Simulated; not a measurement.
# Bi2Cl4Cu2S2Se, PBE: a self-consistent calculation at fixed positions

Program: an electronic-structure code (development build), plane waves with its own PAW datasets. The cell is a crystal's, with a point defect. It was generated, and needn't be a real material.

## Input

Lengths are in Å, energies in eV and positions fractional. Keys for the starting density, mixing and convergence are left out.

```yaml
crystal:
  lattice:
    - [4.173337, 0.020953, -0.022432]
    - [2.052919, -6.518537, 0.06296]
    - [0.048588, 0.099749, -9.332979]
  atoms:
    - { symbol: Bi, position: [0.275273, 0.39864, 0.758984], spin: 0.0 }
    - { symbol: Bi, position: [0.697115, 0.600762, 0.252284], spin: 0.0 }
    - { symbol: Cl, position: [0.358814, 0.297796, 0.432872], spin: 0.0 }
    - { symbol: Cl, position: [0.617995, 0.710589, 0.945649], spin: 0.0 }
    - { symbol: Cl, position: [0.643958, 0.705765, 0.569536], spin: 0.0 }
    - { symbol: Cl, position: [0.337619, 0.283196, 0.050646], spin: 0.0 }
    - { symbol: Cu, position: [0.977085, 0.014472, 0.495386], spin: 1.0 }
    - { symbol: Cu, position: [0.006015, 0.996276, 0.997516], spin: 1.0 }
    - { symbol: S, position: [0.941016, 0.128128, 0.755374], spin: 0.0 }
    - { symbol: S, position: [0.066181, 0.888643, 0.246841], spin: 0.0 }
    - { symbol: Se, position: [0.670824, 0.877112, 0.742092], spin: 0.0 }
kpoints:
  mp_grid: { grid: [5, 3, 2], shift: [0.0, 0.0, 0.5] }
magnetization:
  spin_polarized: true
scf:
  occupations: { method: fermi_dirac }
hamiltonian:
  pseudopotentials: { kind: paw }
  xc: pbe
total_charge: 1
basis:
  ecutwfc: 420
```

## Result

- Free energy: -49642.3424 eV per cell, -4512.9402 eV per atom (its zero depends on the PAW datasets)
- Energy extrapolated to zero smearing: -49642.2802 eV per cell
- Valence electrons: 123
- k-points at the start of the run: 15
- Spin: collinear, with every site's spin moment under 0.01 μB

Electrons near each atom are the smooth valence density's integral over a sphere (radii in Å: Bi 1.40, Cl 1.28, Cu 1.40, S 1.32, Se 1.40). The spheres may overlap, only waves up to 11 Å⁻¹ are summed, and the values aren't ionic charges.

| Atom | Electrons |
|---|---|
| Bi 1 | 12.53 |
| Bi 2 | 12.47 |
| Cl 3 | 6.09 |
| Cl 4 | 6.21 |
| Cl 5 | 6.41 |
| Cl 6 | 6.10 |
| Cu 7 | 18.07 |
| Cu 8 | 18.12 |
| S 9 | 5.37 |
| S 10 | 5.18 |
| Se 11 | 15.44 |

Long-wave Fourier components of the smooth valence density, as its integral over the cell times exp(-iG·r), in electrons:

| h k l | d, Å | Re | Im |
|---|---|---|---|
| 0 0 1 | 9.331 | 0.62 | 15.0 |
| 0 1 0 | 6.528 | 26.7 | 8.28 |
| 0 1 -1 | 5.405 | -2.63 | -8.38 |
| 0 1 1 | 5.294 | 2.29 | 10.1 |
| 0 0 2 | 4.665 | 5.14 | 1.99 |
| 1 0 0 | 3.986 | 16.4 | 11.1 |
| 1 1 0 | 3.963 | 8.76 | 2.53 |
| 0 1 -2 | 3.836 | 27.0 | -9.04 |
| 0 1 2 | 3.757 | 32.5 | -10.3 |
| 1 0 1 | 3.688 | 0.28 | -9.39 |
| 1 1 1 | 3.652 | -13.0 | -14.7 |
| 1 0 -1 | 3.644 | 0.38 | -0.10 |
| 1 1 -1 | 3.644 | 13.2 | 11.5 |
| 0 2 0 | 3.264 | 22.0 | 9.22 |

This state isn't known to be the ground state.
